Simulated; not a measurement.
# Zn2Cr2C, r2SCAN: a self-consistent calculation at fixed positions

Program: an electronic-structure code (development build), plane waves with its own PAW datasets. The cell is disordered. It was generated, and needn't be a real material.

## Input

Lengths are in Å, energies in eV and positions fractional. Keys for the starting density, mixing and convergence are left out.

```yaml
crystal:
  lattice:
    - [3.629156, 0.169884, -0.268281]
    - [-0.010179, 3.988125, -0.482702]
    - [0.007619, 0.028568, 4.713197]
  atoms:
    - { symbol: Zn, position: [0.431265, 0.747803, 0.415781] }
    - { symbol: Zn, position: [0.594704, 0.200613, 0.206274] }
    - { symbol: Cr, position: [0.966056, 0.859821, 0.815188] }
    - { symbol: Cr, position: [0.430236, 0.299872, 0.71355] }
    - { symbol: C, position: [0.026447, 0.403339, 0.038127] }
kpoints:
  mp_grid: { grid: [5, 5, 4], shift: [0.0, 0.0, 0.0] }
magnetization:
  spin_polarized: false
scf:
  occupations: { method: methfessel_paxton, width: 0.0406 }
  lower_state_search: "off"
hamiltonian:
  pseudopotentials: { kind: paw }
  xc: r2scan
basis:
  ecutwfc: 500
```

## Result

- Free energy: -13662.6213 eV per cell, -2732.5243 eV per atom (its zero depends on the PAW datasets)
- Energy extrapolated to zero smearing: -13662.6213 eV per cell
- Valence electrons: 56
- k-points at the start of the run: 51
- Spin: not polarised

Electrons near each atom are the smooth valence density's integral over a sphere (radii in Å: Zn 1.40, Cr 1.40, C 1.06). The spheres may overlap, only waves up to 11 Å⁻¹ are summed, and the values aren't ionic charges.

| Atom | Electrons |
|---|---|
| Zn 1 | 11.63 |
| Zn 2 | 11.83 |
| Cr 3 | 13.31 |
| Cr 4 | 13.50 |
| C 5 | 3.56 |

Long-wave Fourier components of the smooth valence density, as its integral over the cell times exp(-iG·r), in electrons:

| h k l | d, Å | Re | Im |
|---|---|---|---|
| 0 0 1 | 4.672 | -1.00 | 6.35 |
| 0 1 0 | 3.987 | 4.02 | -3.22 |
| 1 0 0 | 3.630 | -12.7 | -1.37 |
| 0 1 -1 | 3.214 | 3.82 | -6.87 |
| 1 0 -1 | 2.963 | 7.71 | -4.47 |
| 0 1 1 | 2.879 | 0.19 | -5.02 |
| 1 0 1 | 2.779 | 16.5 | 15.1 |
| 1 1 0 | 2.746 | 6.64 | 16.1 |
| 1 -1 0 | 2.626 | 1.69 | -7.77 |
| 1 1 -1 | 2.510 | 8.98 | 8.98 |
| 0 0 2 | 2.336 | -13.2 | 4.06 |
| 1 -1 1 | 2.314 | 10.0 | 11.3 |
| 1 -1 -1 | 2.265 | -7.70 | -23.6 |
| 1 1 1 | 2.247 | -11.9 | 6.76 |

This state isn't known to be the ground state.
